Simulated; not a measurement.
# Nd3Ga, PBE +U: a self-consistent calculation at fixed positions

Program: an electronic-structure code (development build), plane waves with its own PAW datasets. The cell matches entry 1523112 of the Crystallography Open Database, at 0.962 times its volume per atom.

## Input

Lengths are in Å, energies in eV and positions fractional. Keys for the starting density, mixing and convergence are left out.

```yaml
crystal:
  lattice:
    - [5.35972492, 0.0, 0.0]
    - [0.0, 5.35972492, 0.0]
    - [0.0, 0.0, 5.35972492]
  atoms:
    - { symbol: Nd, position: [0.0, 0.5, 0.5], spin: 3.0 }
    - { symbol: Nd, position: [0.5, 0.0, 0.5], spin: 3.0 }
    - { symbol: Nd, position: [0.5, 0.5, 0.0], spin: 3.0 }
    - { symbol: Ga, position: [0.0, 0.0, 0.0] }
kpoints:
  mp_grid: { grid: [4, 4, 4], shift: [0.0, 0.0, 0.0] }
magnetization:
  spin_polarized: true
scf:
  occupations: { method: fermi_dirac }
hamiltonian:
  pseudopotentials: { kind: paw }
  xc: pbe
  hubbard:
    projectors: all-electron-ortho-atomic
    sites: [{ species: Nd, l: f, u_eff: 7.37 }]
basis:
  ecutwfc: 420
```

## Result

- Free energy: -25773.7707 eV per cell, -6443.4427 eV per atom (its zero depends on the PAW datasets)
- Energy extrapolated to zero smearing: -25773.6875 eV per cell
- Valence electrons: 55
- k-points at the start of the run: 36 (the crystal's symmetry wasn't imposed)
- Spin: collinear
- Total spin moment of the cell: about 11.0 μB

Electrons near each atom are the smooth valence density's integral over a sphere (radii in Å: Nd 1.40, Ga 1.40). The spheres may overlap, only waves up to 11 Å⁻¹ are summed, and the values aren't ionic charges. The spin moments are the program's own, from other spheres that don't overlap.

| Atom | Electrons | Spin moment, μB |
|---|---|---|
| Nd 1 | 11.40 | 3.46 |
| Nd 2 | 11.40 | 3.46 |
| Nd 3 | 11.40 | 3.46 |
| Ga 4 | 11.62 | -0.08 |

Long-wave Fourier components of the smooth valence density, as its integral over the cell times exp(-iG·r), in electrons:

| h k l | d, Å | Re | Im |
|---|---|---|---|
| 0 0 1 | 5.360 | 0.86 | 0.00 |
| 0 1 0 | 5.360 | 0.86 | 0.00 |
| 1 0 0 | 5.360 | 0.86 | 0.00 |
| 0 1 1 | 3.790 | 2.02 | 0.00 |
| 0 1 -1 | 3.790 | 2.02 | 0.00 |
| 1 0 1 | 3.790 | 2.02 | 0.00 |
| 1 0 -1 | 3.790 | 2.02 | 0.00 |
| 1 1 0 | 3.790 | 2.02 | 0.00 |
| 1 -1 0 | 3.790 | 2.02 | 0.00 |
| 1 1 1 | 3.094 | 29.1 | 0.00 |
| 1 1 -1 | 3.094 | 29.1 | 0.00 |
| 1 -1 1 | 3.094 | 29.1 | 0.00 |
| 1 -1 -1 | 3.094 | 29.1 | 0.00 |
| 0 0 2 | 2.680 | 25.1 | 0.00 |

This state isn't known to be the ground state. An open f shell has many self-consistent states, and a run often ends in a higher one.
